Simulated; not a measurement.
# Zn8Pd4O16Co, r2SCAN: a self-consistent calculation at fixed positions

Program: an electronic-structure code (development build), plane waves with its own PAW datasets. The cell is a crystal's, with a point defect. It was generated, and needn't be a real material.

## Input

Lengths are in Å, energies in eV and positions fractional. Keys for the starting density, mixing and convergence are left out.

```yaml
crystal:
  lattice:
    - [-8.751219, 4.427242, 4.409342]
    - [4.407548, -0.01495, 4.488169]
    - [4.401591, 4.488198, -0.008993]
  atoms:
    - { symbol: Zn, position: [0.24641, 0.74328, 0.757606] }
    - { symbol: Zn, position: [0.747209, 0.246329, 0.257291] }
    - { symbol: Zn, position: [0.998632, 0.480852, 0.512711] }
    - { symbol: Zn, position: [0.493822, 0.013843, 0.988456] }
    - { symbol: Zn, position: [0.248122, 0.752213, 0.252797] }
    - { symbol: Zn, position: [0.742967, 0.25823, 0.738749] }
    - { symbol: Zn, position: [0.248092, 0.243658, 0.763464] }
    - { symbol: Zn, position: [0.746622, 0.759484, 0.250147] }
    - { symbol: Pd, position: [0.443795, 0.30712, 0.313502] }
    - { symbol: Pd, position: [0.94519, 0.817027, 0.8175] }
    - { symbol: Pd, position: [0.059394, 0.183341, 0.176171] }
    - { symbol: Pd, position: [0.568962, 0.671765, 0.697469] }
    - { symbol: O, position: [0.118183, 0.374831, 0.365953] }
    - { symbol: O, position: [0.623195, 0.861767, 0.871961] }
    - { symbol: O, position: [0.12282, 0.862557, 0.878894] }
    - { symbol: O, position: [0.617368, 0.373117, 0.370774] }
    - { symbol: O, position: [0.12797, 0.381936, 0.869997] }
    - { symbol: O, position: [0.627585, 0.88023, 0.371825] }
    - { symbol: O, position: [0.381224, 0.629316, 0.11802] }
    - { symbol: O, position: [0.876132, 0.11686, 0.619484] }
    - { symbol: O, position: [0.374759, 0.632276, 0.616447] }
    - { symbol: O, position: [0.88039, 0.134688, 0.115942] }
    - { symbol: O, position: [0.380609, 0.116156, 0.124769] }
    - { symbol: O, position: [0.875452, 0.620207, 0.634046] }
    - { symbol: O, position: [0.126291, 0.867468, 0.386546] }
    - { symbol: O, position: [0.629114, 0.375916, 0.875891] }
    - { symbol: O, position: [0.376535, 0.117716, 0.641381] }
    - { symbol: O, position: [0.876799, 0.629706, 0.119044] }
    - { symbol: Co, position: [0.25795, 0.034746, 0.374927] }
kpoints:
  mp_grid: { grid: [2, 4, 4], shift: [0.5, 0.0, 0.5] }
magnetization:
  spin_polarized: false
scf:
  occupations: { method: fermi_dirac }
  lower_state_search: "off"
hamiltonian:
  pseudopotentials: { kind: paw }
  xc: r2scan
total_charge: 2
basis:
  ecutwfc: 500
```

## Result

- Free energy: -68766.4124 eV per cell, -2371.2556 eV per atom (its zero depends on the PAW datasets)
- Energy extrapolated to zero smearing: -68766.1218 eV per cell
- Valence electrons: 279
- k-points at the start of the run: 16
- Spin: not polarised

Electrons near each atom are the smooth valence density's integral over a sphere (radii in Å: Zn 1.40, Pd 1.40, O 0.95, Co 1.39). The spheres may overlap, only waves up to 11 Å⁻¹ are summed, and the values aren't ionic charges.

| Atom | Electrons |
|---|---|
| Zn 1 | 11.41 |
| Zn 2 | 11.07 |
| Zn 3 | 11.09 |
| Zn 4 | 11.20 |
| Zn 5 | 11.30 |
| Zn 6 | 11.05 |
| Zn 7 | 11.07 |
| Zn 8 | 11.01 |
| Pd 9 | 17.98 |
| Pd 10 | 17.83 |
| Pd 11 | 17.88 |
| Pd 12 | 17.71 |
| O 13 | 5.54 |
| O 14 | 5.56 |
| O 15 | 5.66 |
| O 16 | 5.68 |
| O 17 | 5.62 |
| O 18 | 5.56 |
| O 19 | 5.53 |
| O 20 | 5.58 |
| O 21 | 5.54 |
| O 22 | 5.60 |
| O 23 | 5.64 |
| O 24 | 5.55 |
| O 25 | 5.97 |
| O 26 | 5.64 |
| O 27 | 5.62 |
| O 28 | 5.54 |
| Co 29 | 18.71 |

Long-wave Fourier components of the smooth valence density, as its integral over the cell times exp(-iG·r), in electrons:

| h k l | d, Å | Re | Im |
|---|---|---|---|
| 1 0 0 | 10.181 | -0.85 | -15.8 |
| 0 1 0 | 5.410 | 14.8 | -4.90 |
| 0 0 1 | 5.410 | -7.59 | -7.91 |
| 1 -1 -1 | 5.326 | 9.07 | 10.3 |
| 1 -1 0 | 5.157 | 3.08 | -17.7 |
| 1 0 -1 | 5.148 | 12.2 | 5.99 |
| 0 1 1 | 5.135 | -14.3 | -9.77 |
| 2 0 0 | 5.090 | -10.2 | -2.36 |
| 1 0 1 | 4.476 | -7.98 | 8.97 |
| 1 1 0 | 4.470 | -1.25 | -14.4 |
| 2 -1 -1 | 4.390 | 11.8 | -10.5 |
| 1 1 1 | 4.087 | -7.39 | 11.1 |
| 2 -1 0 | 4.072 | -14.8 | 5.89 |
| 2 0 -1 | 4.063 | 9.57 | -9.88 |

This state isn't known to be the ground state.
